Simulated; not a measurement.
# Mn2Cl4, a composed functional: a self-consistent calculation at fixed positions

Program: an electronic-structure code (development build), plane waves with its own PAW datasets. The cell is a known structure type with other elements put in, at an estimated volume. It was generated, and needn't be a real material.

## Input

Lengths are in Å, energies in eV and positions fractional. Keys for the starting density, mixing and convergence are left out.

```yaml
crystal:
  lattice:
    - [5.85530251, 0.0, 0.0]
    - [0.0, 5.85530251, 0.0]
    - [0.0, 0.0, 3.86370333]
  atoms:
    - { symbol: Mn, position: [0.0, 0.0, 0.0], spin: 4.5 }
    - { symbol: Mn, position: [0.5, 0.5, 0.5], spin: -4.5 }
    - { symbol: Cl, position: [0.3, 0.3, 0.0], spin: 0.0 }
    - { symbol: Cl, position: [0.2, 0.8, 0.5], spin: 0.0 }
    - { symbol: Cl, position: [0.7, 0.7, 0.0], spin: 0.0 }
    - { symbol: Cl, position: [0.8, 0.2, 0.5], spin: 0.0 }
kpoints:
  mp_grid: { grid: [2, 2, 3], shift: [0, 0, 0] }
magnetization:
  spin_polarized: true
scf:
  occupations: { method: fermi_dirac }
hamiltonian:
  pseudopotentials: { kind: paw }
  xc: { preset: r2scan0, exx: 0.279 }
basis:
  ecutwfc: 500
```

## Result

The hybrid ran on the mesh above. Its free energy and density were then corrected to a 3×3×5 mesh, by adding the change that an r2SCAN run showed between the two meshes.

- Free energy: -12149.5061 eV per cell, -2024.9177 eV per atom (its zero depends on the PAW datasets)
- Valence electrons: 58
- k-points at the start of the run: 6
- Spin: collinear
- Total spin moment of the cell: about 0.0 μB

Electrons near each atom are the smooth valence density's integral over a sphere (radii in Å: Mn 1.40, Cl 1.28). The spheres may overlap, only waves up to 11 Å⁻¹ are summed, and the values aren't ionic charges. The spin moments are the program's own, from other spheres that don't overlap.

| Atom | Electrons | Spin moment, μB |
|---|---|---|
| Mn 1 | 13.82 | 4.51 |
| Mn 2 | 13.82 | -4.51 |
| Cl 3 | 6.31 | -0.02 |
| Cl 4 | 6.31 | 0.02 |
| Cl 5 | 6.31 | -0.02 |
| Cl 6 | 6.31 | 0.02 |

Long-wave Fourier components of the smooth valence density, as its integral over the cell times exp(-iG·r), in electrons:

| h k l | d, Å | Re | Im |
|---|---|---|---|
| 1 1 0 | 4.140 | 25.5 | 0.00 |
| 1 -1 0 | 4.140 | 25.5 | 0.00 |
| 0 1 1 | 3.225 | 16.5 | 0.00 |
| 0 1 -1 | 3.225 | 16.5 | 0.00 |
| 1 0 1 | 3.225 | 16.5 | 0.00 |
| 1 0 -1 | 3.225 | 16.5 | 0.00 |
| 0 2 0 | 2.928 | 9.37 | 0.00 |
| 2 0 0 | 2.928 | 9.37 | 0.00 |
| 1 1 1 | 2.825 | -11.7 | 0.00 |
| 1 1 -1 | 2.825 | -11.7 | 0.00 |
| 1 -1 1 | 2.825 | 11.7 | 0.00 |
| 1 -1 -1 | 2.825 | 11.7 | 0.00 |
| 1 2 0 | 2.619 | 6.33 | 0.00 |
| 1 -2 0 | 2.619 | -6.33 | 0.00 |

This state isn't known to be the ground state.
